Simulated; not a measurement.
# GaMn2C, a composed functional: a self-consistent calculation at fixed positions

Program: an electronic-structure code (development build), plane waves with its own PAW datasets. The cell is a crystal's, with a point defect. It was generated, and needn't be a real material.

## Input

Lengths are in Å, energies in eV and positions fractional. Keys for the starting density, mixing and convergence are left out.

```yaml
crystal:
  lattice:
    - [3.987071, -0.00277, -0.032646]
    - [-0.00277, 3.960809, -0.005112]
    - [-0.032646, -0.005112, 3.986857]
  atoms:
    - { symbol: Ga, position: [0.013705, 0.014805, 0.008207] }
    - { symbol: Mn, position: [0.993289, 0.499796, 0.516314] }
    - { symbol: Mn, position: [0.48701, 0.029595, 0.51394] }
    - { symbol: C, position: [0.493776, 0.511642, 0.486835] }
kpoints:
  mp_grid: { grid: [3, 3, 3], shift: [0, 0, 0] }
magnetization:
  spin_polarized: false
scf:
  occupations: { method: methfessel_paxton, width: 0.2199 }
hamiltonian:
  pseudopotentials: { kind: paw }
  xc:
    exchange: hjs_pbesol
    correlation: pbesol
    exx: { coeff: 0.174, omega: 0.225 }
basis:
  ecutwfc: 420
```

## Result

The hybrid ran on the mesh above. Its free energy and density were then corrected to a 5×5×5 mesh, by adding the change that a PBEsol run showed between the two meshes.

- Free energy: -11741.4720 eV per cell, -2935.3680 eV per atom (its zero depends on the PAW datasets)
- Valence electrons: 47
- k-points at the start of the run: 14
- Spin: not polarised

Electrons near each atom are the smooth valence density's integral over a sphere (radii in Å: Ga 1.40, Mn 1.40, C 1.06). The spheres may overlap, only waves up to 11 Å⁻¹ are summed, and the values aren't ionic charges.

| Atom | Electrons |
|---|---|
| Ga 1 | 11.74 |
| Mn 2 | 14.64 |
| Mn 3 | 14.69 |
| C 4 | 3.75 |

Long-wave Fourier components of the smooth valence density, as the integral over the cell of the density times exp(-iG·r), in electrons:

| h k l | d, Å | Re | Im |
|---|---|---|---|
| 1 0 0 | 3.987 | 7.38 | -1.49 |
| 0 0 1 | 3.986 | -16.5 | 1.53 |
| 0 1 0 | 3.961 | 7.13 | -3.01 |
| 1 0 -1 | 2.842 | 10.8 | -0.16 |
| 0 1 -1 | 2.813 | 10.7 | 1.34 |
| 1 -1 0 | 2.812 | -8.54 | -2.75 |
| 1 1 0 | 2.808 | -8.95 | -1.04 |
| 0 1 1 | 2.806 | 11.0 | 0.49 |
| 1 0 1 | 2.796 | 10.6 | -0.38 |
| 1 1 -1 | 2.310 | 23.0 | 0.25 |
| 1 -1 -1 | 2.308 | 22.5 | 4.57 |
| 1 -1 1 | 2.287 | 22.8 | 0.39 |
| 1 1 1 | 2.281 | 22.6 | -3.91 |
| 2 0 0 | 1.993 | 22.5 | 0.70 |

This state isn't known to be the ground state. Spin polarisation was switched off, and a magnetic state may lie much lower.
